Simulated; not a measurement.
# La2Al8Ru2, PBE: a self-consistent calculation at fixed positions

Program: an electronic-structure code (development build), plane waves with its own PAW datasets. The cell is a known structure type with other elements put in, then strained and with its atoms displaced. It was generated, and needn't be a real material.

## Input

Lengths are in Å, energies in eV and positions fractional. Keys for the starting density, mixing and convergence are left out.

```yaml
crystal:
  lattice:
    - [8.020356, 0.145474, 0.172806]
    - [0.07711, 4.041232, 0.005121]
    - [0.157592, 0.008811, 7.20589]
  atoms:
    - { symbol: La, position: [0.264019, 0.001945, 0.394182] }
    - { symbol: La, position: [0.76531, 0.007006, 0.619157] }
    - { symbol: Al, position: [0.99908, 0.005682, 0.007488] }
    - { symbol: Al, position: [0.484405, 0.007678, 0.005675] }
    - { symbol: Al, position: [0.259067, 0.50238, 0.012993] }
    - { symbol: Al, position: [0.773686, 0.456333, 0.982264] }
    - { symbol: Ru, position: [0.259215, 0.020489, 0.822022] }
    - { symbol: Ru, position: [0.741082, 0.986862, 0.189326] }
    - { symbol: Al, position: [0.059206, 0.496433, 0.712782] }
    - { symbol: Al, position: [0.417527, 0.473046, 0.713975] }
    - { symbol: Al, position: [0.565488, 0.503114, 0.299805] }
    - { symbol: Al, position: [0.954743, 0.479878, 0.298221] }
kpoints:
  mp_grid: { grid: [3, 5, 3], shift: [0.0, 0.5, 0.0] }
magnetization:
  spin_polarized: false
scf:
  occupations: { method: fermi_dirac }
  lower_state_search: "off"
hamiltonian:
  pseudopotentials: { kind: paw }
  xc: pbe
basis:
  ecutwfc: 420
```

## Result

- Free energy: -28563.0034 eV per cell, -2380.2503 eV per atom (its zero depends on the PAW datasets)
- Energy extrapolated to zero smearing: -28562.9193 eV per cell
- Valence electrons: 78
- k-points at the start of the run: 23
- Spin: not polarised

Electrons near each atom are the smooth valence density's integral over a sphere (radii in Å: La 1.40, Al 1.40, Ru 1.40). The spheres may overlap, only waves up to 11 Å⁻¹ are summed, and the values aren't ionic charges.

| Atom | Electrons |
|---|---|
| La 1 | 8.26 |
| La 2 | 8.23 |
| Al 3 | 2.43 |
| Al 4 | 2.44 |
| Al 5 | 2.49 |
| Al 6 | 2.34 |
| Ru 7 | 15.68 |
| Ru 8 | 15.45 |
| Al 9 | 2.13 |
| Al 10 | 2.33 |
| Al 11 | 2.14 |
| Al 12 | 2.04 |

Long-wave Fourier components of the smooth valence density, as its integral over the cell times exp(-iG·r), in electrons:

| h k l | d, Å | Re | Im |
|---|---|---|---|
| 1 0 0 | 8.010 | -1.16 | -0.69 |
| 0 0 1 | 7.201 | 4.88 | 0.12 |
| 1 0 1 | 5.474 | 16.8 | 0.34 |
| 1 0 -1 | 5.243 | -17.6 | -1.63 |
| 0 1 0 | 4.039 | 31.1 | -1.75 |
| 2 0 0 | 4.005 | -32.4 | 3.06 |
| 1 1 0 | 3.662 | -3.51 | 0.14 |
| 0 0 2 | 3.600 | -13.0 | 1.15 |
| 2 0 1 | 3.567 | -4.85 | -1.06 |
| 1 -1 0 | 3.554 | 0.60 | 0.21 |
| 0 1 1 | 3.525 | 4.59 | -0.52 |
| 0 1 -1 | 3.521 | -0.16 | -0.15 |
| 2 0 -1 | 3.438 | 0.68 | -0.43 |
| 1 0 2 | 3.338 | 24.8 | -2.78 |

This state isn't known to be the ground state.
